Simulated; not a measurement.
# YPd2Si2, a composed functional: a self-consistent calculation at fixed positions

Program: an electronic-structure code (development build), plane waves with its own PAW datasets. The cell matches entry 1539347 of the Crystallography Open Database, at 0.987 times its volume per atom.

## Input

Lengths are in Å, energies in eV and positions fractional. Keys for the starting density, mixing and convergence are left out.

```yaml
crystal:
  lattice:
    - [-2.05328534, 2.05328534, 4.89901438]
    - [2.05328534, -2.05328534, 4.89901438]
    - [2.05328534, 2.05328534, -4.89901438]
  atoms:
    - { symbol: "Y", position: [0.0, 0.0, 0.0] }
    - { symbol: Pd, position: [0.75, 0.25, 0.5] }
    - { symbol: Pd, position: [0.25, 0.75, 0.5] }
    - { symbol: Si, position: [0.375, 0.375, 0.0] }
    - { symbol: Si, position: [0.625, 0.625, 0.0] }
kpoints:
  mp_grid: { grid: [5, 5, 6], shift: [0.0, 0.0, 0.0] }
magnetization:
  spin_polarized: false
scf:
  occupations: { method: fermi_dirac, width: 0.027 }
  lower_state_search: "off"
hamiltonian:
  pseudopotentials: { kind: paw }
  xc: { exchange: { rpbe: 0.31, pbe: 0.69 }, correlation: pbe }
basis:
  ecutwfc: 420
```

## Result

- Free energy: -19079.2774 eV per cell, -3815.8555 eV per atom (its zero depends on the PAW datasets)
- Energy extrapolated to zero smearing: -19079.2737 eV per cell
- Valence electrons: 55
- k-points at the start of the run: 48
- Spin: not polarised

Electrons near each atom are the smooth valence density's integral over a sphere (radii in Å: Y 1.40, Pd 1.40, Si 1.40). The spheres may overlap, only waves up to 11 Å⁻¹ are summed, and the values aren't ionic charges.

| Atom | Electrons |
|---|---|
| Y 1 | 8.85 |
| Pd 2 | 17.70 |
| Pd 3 | 17.70 |
| Si 4 | 3.83 |
| Si 5 | 3.83 |

Long-wave Fourier components of the smooth valence density, as its integral over the cell times exp(-iG·r), in electrons:

| h k l | d, Å | Re | Im |
|---|---|---|---|
| 1 1 -1 | 4.899 | -22.3 | 0.00 |
| 0 1 0 | 3.787 | 4.03 | 0.00 |
| 0 1 -1 | 3.787 | 4.03 | 0.00 |
| 1 0 0 | 3.787 | 4.03 | 0.00 |
| 1 0 -1 | 3.787 | 4.03 | 0.00 |
| 0 0 1 | 2.904 | -15.8 | 0.00 |
| 1 -1 0 | 2.904 | -15.8 | 0.00 |
| 1 2 -2 | 2.556 | 5.08 | 0.00 |
| 1 2 -1 | 2.556 | 5.08 | 0.00 |
| 2 1 -2 | 2.556 | 5.08 | 0.00 |
| 2 1 -1 | 2.556 | 5.08 | 0.00 |
| 0 2 -1 | 2.498 | 23.7 | 0.00 |
| 1 1 0 | 2.498 | 23.7 | 0.00 |
| 1 1 -2 | 2.498 | 23.7 | 0.00 |

This state isn't known to be the ground state.
